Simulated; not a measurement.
# Cd4Au2H4O2, r2SCAN with spin-orbit coupling: a self-consistent calculation at fixed positions

Program: an electronic-structure code (development build), plane waves with its own PAW datasets. The cell is a known structure type with other elements put in, at an estimated volume. It was generated, and needn't be a real material.

## Input

Lengths are in Å, energies in eV and positions fractional. Keys for the starting density, mixing and convergence are left out.

```yaml
crystal:
  lattice:
    - [0.0, 3.772347, 0.0]
    - [6.708258, -1.886173, 0.0]
    - [-0.909282, 1.886173, -6.699237]
  atoms:
    - { symbol: Cd, position: [0.13209, 0.95247, 0.68829] }
    - { symbol: Cd, position: [0.86791, 0.04753, 0.31171] }
    - { symbol: Cd, position: [0.17322, 0.61468, 0.26824] }
    - { symbol: Cd, position: [0.82678, 0.38532, 0.73176] }
    - { symbol: Au, position: [0.4117, 0.69816, 0.87476] }
    - { symbol: Au, position: [0.5883, 0.30184, 0.12524] }
    - { symbol: H, position: [0.1487, 0.2689, 0.9715] }
    - { symbol: H, position: [0.8513, 0.7311, 0.0285] }
    - { symbol: H, position: [0.5495, 0.646, 0.547] }
    - { symbol: H, position: [0.4505, 0.354, 0.453] }
    - { symbol: O, position: [0.277, 0.9241, 0.3701] }
    - { symbol: O, position: [0.723, 0.0759, 0.6299] }
kpoints:
  mp_grid: { grid: [5, 3, 3], shift: [0.0, 0.0, 0.5] }
magnetization:
  noncollinear: true
  spin_orbit: true
scf:
  occupations: { method: fermi_dirac }
hamiltonian:
  pseudopotentials: { kind: paw_fr }
  xc: r2scan
basis:
  ecutwfc: 500
```

## Result

- Free energy: -60511.8572 eV per cell, -5042.6548 eV per atom (its zero depends on the PAW datasets)
- Energy extrapolated to zero smearing: -60511.8104 eV per cell
- Valence electrons: 134
- k-points at the start of the run: 23
- Spin: spinor wavefunctions, with every site's spin moment under 0.01 μB

Electrons near each atom are the smooth valence density's integral over a sphere (radii in Å: Cd 1.40, Au 1.40, H 0.66, O 0.95). The spheres may overlap, only waves up to 11 Å⁻¹ are summed, and the values aren't ionic charges.

| Atom | Electrons |
|---|---|
| Cd 1 | 18.86 |
| Cd 2 | 18.86 |
| Cd 3 | 18.71 |
| Cd 4 | 18.71 |
| Au 5 | 17.80 |
| Au 6 | 17.80 |
| H 7 | 0.52 |
| H 8 | 0.52 |
| H 9 | 0.53 |
| H 10 | 0.53 |
| O 11 | 5.72 |
| O 12 | 5.72 |

Long-wave Fourier components of the smooth valence density, as its integral over the cell times exp(-iG·r), in electrons:

| h k l | d, Å | Re | Im |
|---|---|---|---|
| 0 0 1 | 6.699 | -1.54 | 0.00 |
| 0 1 0 | 6.647 | 5.36 | 0.00 |
| 0 1 -1 | 5.072 | -17.8 | 0.00 |
| 0 1 1 | 4.430 | -25.8 | 0.00 |
| 1 0 0 | 3.536 | 8.81 | 0.00 |
| 1 -1 1 | 3.536 | 8.81 | 0.00 |
| 1 0 1 | 3.471 | -24.4 | 0.00 |
| 1 -1 0 | 3.471 | -24.4 | 0.00 |
| 0 0 2 | 3.350 | -46.7 | 0.00 |
| 0 2 0 | 3.324 | 11.1 | 0.00 |
| 0 1 -2 | 3.167 | 24.8 | 0.00 |
| 0 2 -1 | 3.151 | -1.99 | 0.00 |
| 1 0 -1 | 2.869 | -15.5 | 0.00 |
| 1 -1 2 | 2.869 | -15.5 | 0.00 |

This state isn't known to be the ground state.
